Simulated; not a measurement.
# Br2Cu6S6, r2SCAN: a self-consistent calculation at fixed positions

Program: an electronic-structure code (development build), plane waves with its own PAW datasets. The cell is a slab in vacuum. It was generated, and needn't be a real material.

## Input

Lengths are in Å, energies in eV and positions fractional. Keys for the starting density, mixing and convergence are left out.

```yaml
crystal:
  lattice:
    - [6.438125, 0.0, 0.0]
    - [-0.372523, 6.368309, 0.0]
    - [0.0, 0.0, 22.98575614]
  atoms:
    - { symbol: Br, position: [0.196922, 0.156231, 0.43249956] }
    - { symbol: Br, position: [0.733806, 0.730527, 0.59660145] }
    - { symbol: Cu, position: [0.399221, 0.492253, 0.43377655] }
    - { symbol: Cu, position: [0.161144, 0.355977, 0.50439273] }
    - { symbol: Cu, position: [0.503542, 0.20406, 0.46594381] }
    - { symbol: Cu, position: [0.509929, 0.405513, 0.5863469] }
    - { symbol: Cu, position: [0.749732, 0.539745, 0.49590706] }
    - { symbol: Cu, position: [0.415939, 0.682541, 0.53418862] }
    - { symbol: S, position: [0.08824, 0.685591, 0.46322973] }
    - { symbol: S, position: [0.271492, 0.107814, 0.57621532] }
    - { symbol: S, position: [0.766543, 0.358793, 0.39795949] }
    - { symbol: S, position: [0.816307, 0.22748, 0.54512642] }
    - { symbol: S, position: [0.571306, 0.828981, 0.43879432] }
    - { symbol: S, position: [0.229078, 0.508666, 0.60204051] }
kpoints:
  mp_grid: { grid: [3, 3, 1], shift: [0.0, 0.0, 0.0] }
magnetization:
  spin_polarized: false
scf:
  occupations: { method: fermi_dirac }
hamiltonian:
  pseudopotentials: { kind: paw }
  xc: r2scan
basis:
  ecutwfc: 500
```

## Result

- Free energy: -50803.3208 eV per cell, -3628.8086 eV per atom (its zero depends on the PAW datasets)
- Energy extrapolated to zero smearing: -50803.1102 eV per cell
- Valence electrons: 164
- k-points at the start of the run: 5
- Spin: not polarised

Electrons near each atom are the smooth valence density's integral over a sphere (radii in Å: Br 1.40, Cu 1.40, S 1.32). The spheres may overlap, only waves up to 11 Å⁻¹ are summed, and the values aren't ionic charges.

| Atom | Electrons |
|---|---|
| Br 1 | 6.53 |
| Br 2 | 6.10 |
| Cu 3 | 18.82 |
| Cu 4 | 19.06 |
| Cu 5 | 18.97 |
| Cu 6 | 19.02 |
| Cu 7 | 18.58 |
| Cu 8 | 18.74 |
| S 9 | 5.15 |
| S 10 | 5.08 |
| S 11 | 5.03 |
| S 12 | 5.18 |
| S 13 | 5.15 |
| S 14 | 5.46 |

Long-wave Fourier components of the smooth valence density, as its integral over the cell times exp(-iG·r), in electrons:

| h k l | d, Å | Re | Im |
|---|---|---|---|
| 0 0 1 | 22.986 | -152 | 4.05 |
| 0 0 2 | 11.493 | 119 | -5.21 |
| 0 0 3 | 7.662 | -76.6 | 2.12 |
| 1 0 0 | 6.427 | -52.0 | -15.5 |
| 0 1 0 | 6.368 | -63.2 | -22.8 |
| 1 0 1 | 6.190 | 47.1 | 12.2 |
| 1 0 -1 | 6.190 | 47.6 | 17.4 |
| 0 1 1 | 6.137 | 54.6 | 16.9 |
| 0 1 -1 | 6.137 | 62.3 | 25.1 |
| 0 0 4 | 5.746 | 36.7 | 4.38 |
| 1 0 2 | 5.610 | -33.6 | -9.10 |
| 1 0 -2 | 5.610 | -35.8 | -16.1 |
| 0 1 2 | 5.570 | -38.8 | -9.56 |
| 0 1 -2 | 5.570 | -52.5 | -22.5 |

This state isn't known to be the ground state.
